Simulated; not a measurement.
# I4S4O2, a composed functional: a self-consistent calculation at fixed positions

Program: an electronic-structure code (development build), plane waves with its own PAW datasets. The cell is a known structure type with other elements put in, at an estimated volume, with no exact symmetry. It was generated, and needn't be a real material.

## Input

Lengths are in Å, energies in eV and positions fractional. Keys for the starting density, mixing and convergence are left out.

```yaml
crystal:
  lattice:
    - [-0.06296857, 0.00248171, 6.02674464]
    - [6.87935703, 0.05218355, -0.07208567]
    - [3.51676492, 6.11797812, -3.04693243]
  atoms:
    - { symbol: I, position: [0.845481, 0.290731, 0.713496] }
    - { symbol: I, position: [0.138377, 0.665008, 0.331502] }
    - { symbol: I, position: [0.631976, 0.008522, 0.297276] }
    - { symbol: I, position: [0.347558, 0.984068, 0.7024] }
    - { symbol: S, position: [0.61338, 0.568406, 0.159858] }
    - { symbol: S, position: [0.438868, 0.406627, 0.830388] }
    - { symbol: S, position: [0.923246, 0.765506, 0.805993] }
    - { symbol: S, position: [0.082647, 0.249726, 0.174588] }
    - { symbol: O, position: [0.28, 0.509474, 0.006402] }
    - { symbol: O, position: [0.741478, 0.513172, 0.006004] }
kpoints:
  mp_grid: { grid: [4, 3, 3], shift: [0.5, 0.0, 0.5] }
magnetization:
  spin_polarized: false
scf:
  occupations: { method: fermi_dirac }
  lower_state_search: "off"
hamiltonian:
  pseudopotentials: { kind: paw }
  xc: { exchange: r2scan, correlation: pbesol }
basis:
  ecutwfc: 500
```

## Result

- Free energy: -34910.5382 eV per cell, -3491.0538 eV per atom (its zero depends on the PAW datasets)
- Energy extrapolated to zero smearing: -34910.4056 eV per cell
- Valence electrons: 104
- k-points at the start of the run: 18
- Spin: not polarised

Electrons near each atom are the smooth valence density's integral over a sphere (radii in Å: I 1.40, S 1.32, O 0.95). The spheres may overlap, only waves up to 11 Å⁻¹ are summed, and the values aren't ionic charges.

| Atom | Electrons |
|---|---|
| I 1 | 14.91 |
| I 2 | 14.96 |
| I 3 | 14.91 |
| I 4 | 14.92 |
| S 5 | 5.18 |
| S 6 | 4.84 |
| S 7 | 4.82 |
| S 8 | 4.80 |
| O 9 | 5.39 |
| O 10 | 5.51 |

Long-wave Fourier components of the smooth valence density, as its integral over the cell times exp(-iG·r), in electrons:

| h k l | d, Å | Re | Im |
|---|---|---|---|
| 0 0 1 | 6.093 | 0.57 | 1.45 |
| 0 1 1 | 6.029 | -1.18 | 0.70 |
| 0 1 0 | 5.951 | -0.75 | -0.74 |
| 1 0 0 | 5.404 | -1.42 | 0.85 |
| 1 0 -1 | 5.399 | -3.21 | 2.81 |
| 1 -1 -1 | 4.580 | 3.32 | -0.67 |
| 1 1 0 | 4.486 | -0.33 | 1.05 |
| 1 -1 -2 | 3.677 | 27.3 | 4.91 |
| 1 -1 0 | 3.645 | -27.4 | -0.11 |
| 1 1 1 | 3.631 | 27.9 | 2.75 |
| 1 1 -1 | 3.594 | -24.5 | -9.97 |
| 0 1 2 | 3.521 | -34.1 | 2.40 |
| 0 1 -1 | 3.474 | -29.1 | -5.15 |
| 0 2 1 | 3.439 | -15.3 | -3.69 |

This state isn't known to be the ground state.
